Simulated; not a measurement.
# YbSb, PBE: a self-consistent calculation at fixed positions

Program: an electronic-structure code (development build), plane waves with its own PAW datasets. The cell matches entry 1539153 of the Crystallography Open Database, at 0.940 times its volume per atom.

## Input

Lengths are in Å, energies in eV and positions fractional. Keys for the starting density, mixing and convergence are left out.

```yaml
crystal:
  lattice:
    - [0.0, 2.977931, 2.977931]
    - [2.977931, 0.0, 2.977931]
    - [2.977931, 2.977931, 0.0]
  atoms:
    - { symbol: Yb, position: [0.0, 0.0, 0.0] }
    - { symbol: Sb, position: [0.5, 0.5, 0.5] }
kpoints:
  mp_grid: { grid: [5, 5, 5], shift: [0.0, 0.0, 0.0] }
magnetization:
  spin_polarized: false
scf:
  occupations: { method: fermi_dirac }
  lower_state_search: "off"
hamiltonian:
  pseudopotentials: { kind: paw }
  xc: pbe
basis:
  ecutwfc: 420
```

## Result

- Free energy: -20281.0790 eV per cell, -10140.5395 eV per atom (its zero depends on the PAW datasets)
- Energy extrapolated to zero smearing: -20281.0191 eV per cell
- Valence electrons: 39
- k-points at the start of the run: 10
- Spin: not polarised

Electrons near each atom are the smooth valence density's integral over a sphere (radii in Å: Yb 1.40, Sb 1.40). The spheres may overlap, only waves up to 11 Å⁻¹ are summed, and the values aren't ionic charges.

| Atom | Electrons |
|---|---|
| Yb 1 | 22.11 |
| Sb 2 | 13.36 |

Long-wave Fourier components of the smooth valence density, as its integral over the cell times exp(-iG·r), in electrons:

| h k l | d, Å | Re | Im |
|---|---|---|---|
| 0 0 1 | 3.439 | 7.73 | 0.00 |
| 0 1 0 | 3.439 | 7.73 | 0.00 |
| 1 0 0 | 3.439 | 7.73 | 0.00 |
| 1 1 1 | 3.439 | 7.73 | 0.00 |
| 0 1 1 | 2.978 | 25.2 | 0.00 |
| 1 0 1 | 2.978 | 25.2 | 0.00 |
| 1 1 0 | 2.978 | 25.2 | 0.00 |
| 0 1 -1 | 2.106 | 18.7 | 0.00 |
| 1 0 -1 | 2.106 | 18.7 | 0.00 |
| 1 1 2 | 2.106 | 18.7 | 0.00 |
| 1 2 1 | 2.106 | 18.7 | 0.00 |
| 1 -1 0 | 2.106 | 18.7 | 0.00 |
| 2 1 1 | 2.106 | 18.7 | 0.00 |
| 0 1 2 | 1.796 | 5.44 | 0.00 |

This state isn't known to be the ground state.
